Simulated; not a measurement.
# Sn2Y2Au2, PBE: a self-consistent calculation at fixed positions

Program: an electronic-structure code (development build), plane waves with its own PAW datasets. The cell is strained, with displaced atoms. It was generated, and needn't be a real material.

## Input

Lengths are in Å, energies in eV and positions fractional. Keys for the starting density, mixing and convergence are left out.

```yaml
crystal:
  lattice:
    - [2.249983, 3.981672, -0.008335]
    - [-2.219043, 3.963809, 0.000815]
    - [-0.014552, -0.006905, 7.236909]
  atoms:
    - { symbol: Sn, position: [0.724781, 0.690977, 0.492437] }
    - { symbol: Sn, position: [0.332454, 0.302322, 0.977245] }
    - { symbol: "Y", position: [0.97925, 0.082481, 0.289807] }
    - { symbol: "Y", position: [0.97469, 0.036589, 0.727433] }
    - { symbol: Au, position: [0.729582, 0.682474, 0.089422] }
    - { symbol: Au, position: [0.346864, 0.359083, 0.57182] }
kpoints:
  mp_grid: { grid: [5, 5, 3], shift: [0.5, 0.0, 0.5] }
magnetization:
  spin_polarized: false
scf:
  occupations: { method: cold, width: 0.0344 }
  lower_state_search: "off"
hamiltonian:
  pseudopotentials: { kind: paw }
  xc: pbe
basis:
  ecutwfc: 420
```

## Result

- Free energy: -46046.8850 eV per cell, -7674.4808 eV per atom (its zero depends on the PAW datasets)
- Energy extrapolated to zero smearing: -46046.8849 eV per cell
- Valence electrons: 88
- k-points at the start of the run: 38
- Spin: not polarised

Electrons near each atom are the smooth valence density's integral over a sphere (radii in Å: Sn 1.40, Y 1.40, Au 1.40). The spheres may overlap, only waves up to 11 Å⁻¹ are summed, and the values aren't ionic charges.

| Atom | Electrons |
|---|---|
| Sn 1 | 12.70 |
| Sn 2 | 12.53 |
| Y 3 | 9.04 |
| Y 4 | 9.09 |
| Au 5 | 18.10 |
| Au 6 | 18.20 |

Long-wave Fourier components of the smooth valence density, as the integral over the cell of the density times exp(-iG·r), in electrons:

| h k l | d, Å | Re | Im |
|---|---|---|---|
| 0 0 1 | 7.237 | -4.65 | -0.30 |
| 1 1 0 | 3.973 | -18.0 | 5.59 |
| 1 0 0 | 3.908 | -2.89 | 5.64 |
| 0 1 0 | 3.882 | -9.05 | -3.11 |
| 0 0 2 | 3.618 | 21.0 | -18.0 |
| 1 1 -1 | 3.485 | 5.63 | -9.65 |
| 1 1 1 | 3.480 | -18.9 | -0.66 |
| 1 0 -1 | 3.445 | -13.1 | 6.29 |
| 1 0 1 | 3.432 | 12.8 | 0.54 |
| 0 1 1 | 3.425 | 11.9 | 2.87 |
| 0 1 -1 | 3.417 | -9.70 | 3.28 |
| 1 1 -2 | 2.678 | -27.1 | -1.74 |
| 1 1 2 | 2.673 | -22.0 | 16.2 |
| 1 0 -2 | 2.661 | -20.6 | -6.45 |

This state isn't known to be the ground state.
